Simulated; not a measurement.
# FeSnCu2S4, r2SCAN: a self-consistent calculation at fixed positions

Program: an electronic-structure code (development build), plane waves with its own PAW datasets. The cell is a slab in vacuum. It was generated, and needn't be a real material.

## Input

Lengths are in Å, energies in eV and positions fractional. Keys for the starting density, mixing and convergence are left out.

```yaml
crystal:
  lattice:
    - [6.549872, 0.0, 0.0]
    - [2.429794, -5.172814, 0.0]
    - [0.0, 0.0, 21.49185749]
  atoms:
    - { symbol: Fe, position: [0.278558, 0.87473, 0.55157767] }
    - { symbol: Sn, position: [0.076866, 0.444437, 0.43207587] }
    - { symbol: Cu, position: [0.847562, 0.565697, 0.60450138] }
    - { symbol: Cu, position: [0.654268, 0.176029, 0.49045088] }
    - { symbol: S, position: [0.756073, 0.370151, 0.39549862] }
    - { symbol: S, position: [0.390885, 0.039812, 0.45589746] }
    - { symbol: S, position: [0.940682, 0.790743, 0.51704829] }
    - { symbol: S, position: [0.569522, 0.492441, 0.57210858] }
kpoints:
  mp_grid: { grid: [3, 4, 1], shift: [0.0, 0.5, 0.0] }
magnetization:
  spin_polarized: false
scf:
  occupations: { method: cold, width: 0.0133 }
  lower_state_search: "off"
hamiltonian:
  pseudopotentials: { kind: paw }
  xc: r2scan
efield:
  axis: 3
  dipole_correction: true
  amplitude: -0.097
basis:
  ecutwfc: 500
```

## Result

- Free energy: -27406.2266 eV per cell, -3425.7783 eV per atom (its zero depends on the PAW datasets)
- Energy extrapolated to zero smearing: -27406.2266 eV per cell
- Valence electrons: 92
- k-points at the start of the run: 6
- Spin: not polarised

Electrons near each atom are the smooth valence density's integral over a sphere (radii in Å: Fe 1.40, Sn 1.40, Cu 1.40, S 1.32). The spheres may overlap, only waves up to 11 Å⁻¹ are summed, and the values aren't ionic charges.

| Atom | Electrons |
|---|---|
| Fe 1 | 15.17 |
| Sn 2 | 12.15 |
| Cu 3 | 18.30 |
| Cu 4 | 18.50 |
| S 5 | 5.15 |
| S 6 | 5.27 |
| S 7 | 5.29 |
| S 8 | 5.38 |

Long-wave Fourier components of the smooth valence density, as the integral over the cell of the density times exp(-iG·r), in electrons:

| h k l | d, Å | Re | Im |
|---|---|---|---|
| 0 0 1 | 21.492 | -82.9 | 7.68 |
| 0 0 2 | 10.746 | 59.3 | -12.3 |
| 0 0 3 | 7.164 | -30.2 | 11.9 |
| 1 0 0 | 5.928 | 4.24 | 15.0 |
| 1 0 1 | 5.715 | -6.41 | -11.0 |
| 1 0 -1 | 5.715 | 2.54 | -13.0 |
| 0 0 4 | 5.373 | 5.22 | -6.80 |
| 1 0 2 | 5.191 | 2.38 | 3.83 |
| 1 0 -2 | 5.191 | -10.3 | 5.66 |
| 0 1 0 | 5.173 | -10.8 | -2.58 |
| 1 1 0 | 5.123 | -6.34 | -6.39 |
| 0 1 1 | 5.029 | -6.31 | -0.43 |
| 0 1 -1 | 5.029 | 18.5 | 7.21 |
| 1 1 1 | 4.984 | 11.9 | 1.76 |

This state isn't known to be the ground state. Spin polarisation was switched off, and a magnetic state may lie much lower.
